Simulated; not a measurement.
# Bi2O2I2, r2SCAN: a self-consistent calculation at fixed positions

Program: an electronic-structure code (development build), plane waves with its own PAW datasets. The cell matches entry 4341500 of the Crystallography Open Database, at 0.965 times its volume per atom.

## Input

Lengths are in Å, energies in eV and positions fractional. Keys for the starting density, mixing and convergence are left out.

```yaml
crystal:
  lattice:
    - [3.94633091, 0.0, 0.0]
    - [0.0, 3.94633091, 0.0]
    - [0.0, 0.0, 9.0456178]
  atoms:
    - { symbol: Bi, position: [0.25, 0.25, 0.13358] }
    - { symbol: Bi, position: [0.75, 0.75, 0.86642] }
    - { symbol: O, position: [0.25, 0.75, 0.0] }
    - { symbol: O, position: [0.75, 0.25, 0.0] }
    - { symbol: I, position: [0.25, 0.25, 0.66586] }
    - { symbol: I, position: [0.75, 0.75, 0.33414] }
kpoints:
  mp_grid: { grid: [5, 5, 2], shift: [0.5, 0.5, 0.5] }
magnetization:
  spin_polarized: false
scf:
  occupations: { method: fermi_dirac, width: 0.014 }
  lower_state_search: "off"
hamiltonian:
  pseudopotentials: { kind: paw }
  xc: r2scan
basis:
  ecutwfc: 500
```

## Result

- Free energy: -41016.3136 eV per cell, -6836.0523 eV per atom (its zero depends on the PAW datasets)
- Energy extrapolated to zero smearing: -41016.3136 eV per cell
- Valence electrons: 76
- k-points at the start of the run: 6
- Spin: not polarised

Electrons near each atom are the smooth valence density's integral over a sphere (radii in Å: Bi 1.40, O 0.95, I 1.40). The spheres may overlap, only waves up to 11 Å⁻¹ are summed, and the values aren't ionic charges.

| Atom | Electrons |
|---|---|
| Bi 1 | 12.62 |
| Bi 2 | 12.62 |
| O 3 | 5.70 |
| O 4 | 5.70 |
| I 5 | 15.13 |
| I 6 | 15.13 |

Long-wave Fourier components of the smooth valence density, as its integral over the cell times exp(-iG·r), in electrons:

| h k l | d, Å | Re | Im |
|---|---|---|---|
| 0 0 1 | 9.046 | 13.8 | 0.00 |
| 0 0 2 | 4.523 | -4.76 | 0.00 |
| 0 1 1 | 3.617 | 6.42 | 0.00 |
| 0 1 -1 | 3.617 | -6.42 | 0.00 |
| 1 0 1 | 3.617 | 6.42 | 0.00 |
| 1 0 -1 | 3.617 | -6.42 | 0.00 |
| 0 0 3 | 3.015 | 16.5 | 0.00 |
| 0 1 2 | 2.974 | -32.9 | 0.00 |
| 0 1 -2 | 2.974 | 32.9 | 0.00 |
| 1 0 2 | 2.974 | -32.9 | 0.00 |
| 1 0 -2 | 2.974 | 32.9 | 0.00 |
| 1 1 0 | 2.791 | -24.8 | 0.00 |
| 1 -1 0 | 2.791 | 24.8 | 0.00 |
| 1 1 1 | 2.667 | 8.28 | 0.00 |

This state isn't known to be the ground state.
